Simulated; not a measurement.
# O4C4H2Tm2, r2SCAN: a self-consistent calculation at fixed positions

Program: an electronic-structure code (development build), plane waves with its own PAW datasets. The cell is a known structure type with other elements put in, at an estimated volume. It was generated, and needn't be a real material.

## Input

Lengths are in Å, energies in eV and positions fractional. Keys for the starting density, mixing and convergence are left out.

```yaml
crystal:
  lattice:
    - [3.649811, 0.0, 0.0]
    - [1.057649, 5.283437, 0.0]
    - [0.481759, 1.809177, 7.951345]
  atoms:
    - { symbol: O, position: [0.89721, 0.81525, 0.71909] }
    - { symbol: O, position: [0.10279, 0.18475, 0.28091] }
    - { symbol: O, position: [0.59625, 0.27147, 0.64509] }
    - { symbol: O, position: [0.40375, 0.72853, 0.35491] }
    - { symbol: C, position: [0.7996, 0.06094, 0.75257] }
    - { symbol: C, position: [0.2004, 0.93906, 0.24743] }
    - { symbol: C, position: [0.9194, 0.10644, 0.93227] }
    - { symbol: C, position: [0.0806, 0.89356, 0.06773] }
    - { symbol: H, position: [0.860289, 0.321404, 0.94742] }
    - { symbol: H, position: [0.139711, 0.678596, 0.05258] }
    - { symbol: Tm, position: [0.4499, 0.6788, 0.6228] }
    - { symbol: Tm, position: [0.5501, 0.3212, 0.3772] }
kpoints:
  mp_grid: { grid: [5, 4, 3], shift: [0.0, 0.5, 0.0] }
magnetization:
  spin_polarized: false
scf:
  occupations: { method: methfessel_paxton, width: 0.2862 }
hamiltonian:
  pseudopotentials: { kind: paw }
  xc: r2scan
basis:
  ecutwfc: 500
```

## Result

- Free energy: -29157.1841 eV per cell, -2429.7653 eV per atom (its zero depends on the PAW datasets)
- Energy extrapolated to zero smearing: -29157.1651 eV per cell
- Valence electrons: 88
- k-points at the start of the run: 30
- Spin: not polarised

Electrons near each atom are the smooth valence density's integral over a sphere (radii in Å: O 0.95, C 1.06, H 0.66, Tm 1.40). The spheres may overlap, only waves up to 11 Å⁻¹ are summed, and the values aren't ionic charges.

| Atom | Electrons |
|---|---|
| O 1 | 5.93 |
| O 2 | 5.93 |
| O 3 | 5.95 |
| O 4 | 5.95 |
| C 5 | 4.62 |
| C 6 | 4.62 |
| C 7 | 4.16 |
| C 8 | 4.16 |
| H 9 | 0.78 |
| H 10 | 0.78 |
| Tm 11 | 21.30 |
| Tm 12 | 21.30 |

Long-wave Fourier components of the smooth valence density, as its integral over the cell times exp(-iG·r), in electrons:

| h k l | d, Å | Re | Im |
|---|---|---|---|
| 0 0 1 | 7.951 | -31.3 | 0.00 |
| 0 1 0 | 5.152 | -3.67 | 0.00 |
| 0 1 1 | 4.841 | -4.70 | 0.00 |
| 0 0 2 | 3.976 | -11.3 | 0.00 |
| 0 1 -1 | 3.943 | 35.0 | 0.00 |
| 1 0 0 | 3.578 | -26.0 | 0.00 |
| 0 1 2 | 3.551 | 22.7 | 0.00 |
| 1 0 1 | 3.281 | 22.6 | 0.00 |
| 1 0 -1 | 3.245 | 38.8 | 0.00 |
| 1 1 0 | 3.238 | 35.2 | 0.00 |
| 1 1 1 | 3.173 | -15.1 | 0.00 |
| 0 1 -2 | 2.856 | -30.6 | 0.00 |
| 1 1 -1 | 2.851 | -14.2 | 0.00 |
| 1 1 2 | 2.723 | -9.92 | 0.00 |

This state isn't known to be the ground state.
